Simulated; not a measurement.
# Os6Lu3Si6, a composed functional: a self-consistent calculation at fixed positions

Program: an electronic-structure code (development build), plane waves with its own PAW datasets. The cell is a slab in vacuum. It was generated, and needn't be a real material.

## Input

Lengths are in Å, energies in eV and positions fractional. Keys for the starting density, mixing and convergence are left out.

```yaml
crystal:
  lattice:
    - [4.058659, 0.0, 0.0]
    - [-2.000021, 5.03164, 0.0]
    - [0.0, 0.0, 23.795848]
  atoms:
    - { symbol: Os, position: [0.796304, 0.582223, 0.040992] }
    - { symbol: Os, position: [0.017374, 0.931267, 0.198145] }
    - { symbol: Os, position: [0.19873, 0.315701, 0.359747] }
    - { symbol: Os, position: [0.431898, 0.791975, 0.120828] }
    - { symbol: Os, position: [0.599727, 0.132707, 0.275343] }
    - { symbol: Os, position: [0.828328, 0.495106, 0.439423] }
    - { symbol: Lu, position: [0.136266, 0.210078, 0.086768] }
    - { symbol: Lu, position: [0.314108, 0.532172, 0.23605] }
    - { symbol: Lu, position: [0.520369, 0.888491, 0.398223] }
    - { symbol: Si, position: [0.794508, 0.558234, 0.134465] }
    - { symbol: Si, position: [0.003823, 0.918347, 0.302732] }
    - { symbol: Si, position: [0.221089, 0.314543, 0.455847] }
    - { symbol: Si, position: [0.407493, 0.794208, 0.02512] }
    - { symbol: Si, position: [0.612006, 0.189109, 0.176611] }
    - { symbol: Si, position: [0.838441, 0.536556, 0.338954] }
kpoints:
  mp_grid: { grid: [5, 4, 1], shift: [0.0, 0.5, 0.0] }
magnetization:
  spin_polarized: false
scf:
  occupations: { method: fermi_dirac }
  lower_state_search: "off"
hamiltonian:
  pseudopotentials: { kind: paw }
  xc: { exchange: { b88: 0.12, slater: 0.88 }, correlation: pbe }
basis:
  ecutwfc: 420
```

## Result

- Free energy: -113422.9176 eV per cell, -7561.5278 eV per atom (its zero depends on the PAW datasets)
- Energy extrapolated to zero smearing: -113422.7694 eV per cell
- Valence electrons: 195
- k-points at the start of the run: 10
- Spin: not polarised

Electrons near each atom are the smooth valence density's integral over a sphere (radii in Å: Os 1.40, Lu 1.40, Si 1.40). The spheres may overlap, only waves up to 11 Å⁻¹ are summed, and the values aren't ionic charges.

| Atom | Electrons |
|---|---|
| Os 1 | 15.09 |
| Os 2 | 15.12 |
| Os 3 | 15.26 |
| Os 4 | 15.32 |
| Os 5 | 15.12 |
| Os 6 | 15.10 |
| Lu 7 | 22.98 |
| Lu 8 | 22.97 |
| Lu 9 | 22.89 |
| Si 10 | 4.66 |
| Si 11 | 4.27 |
| Si 12 | 4.02 |
| Si 13 | 3.83 |
| Si 14 | 4.35 |
| Si 15 | 4.34 |

Long-wave Fourier components of the smooth valence density, as its integral over the cell times exp(-iG·r), in electrons:

| h k l | d, Å | Re | Im |
|---|---|---|---|
| 0 0 1 | 23.796 | 9.15 | -131 |
| 0 0 2 | 11.898 | -10.7 | -4.49 |
| 0 0 3 | 7.932 | 3.51 | -47.0 |
| 0 0 4 | 5.949 | -15.7 | 1.33 |
| 0 1 0 | 5.032 | -6.91 | 0.32 |
| 0 1 1 | 4.923 | -1.68 | 0.62 |
| 0 1 -1 | 4.923 | 1.57 | 2.30 |
| 0 0 5 | 4.759 | 14.3 | -36.5 |
| 0 1 2 | 4.634 | -5.92 | 1.85 |
| 0 1 -2 | 4.634 | -10.7 | 4.79 |
| 0 1 3 | 4.249 | -1.53 | -15.0 |
| 0 1 -3 | 4.249 | -3.41 | -5.93 |
| 0 0 6 | 3.966 | -51.0 | -19.6 |
| 0 1 4 | 3.842 | -50.8 | 1.34 |

This state isn't known to be the ground state.
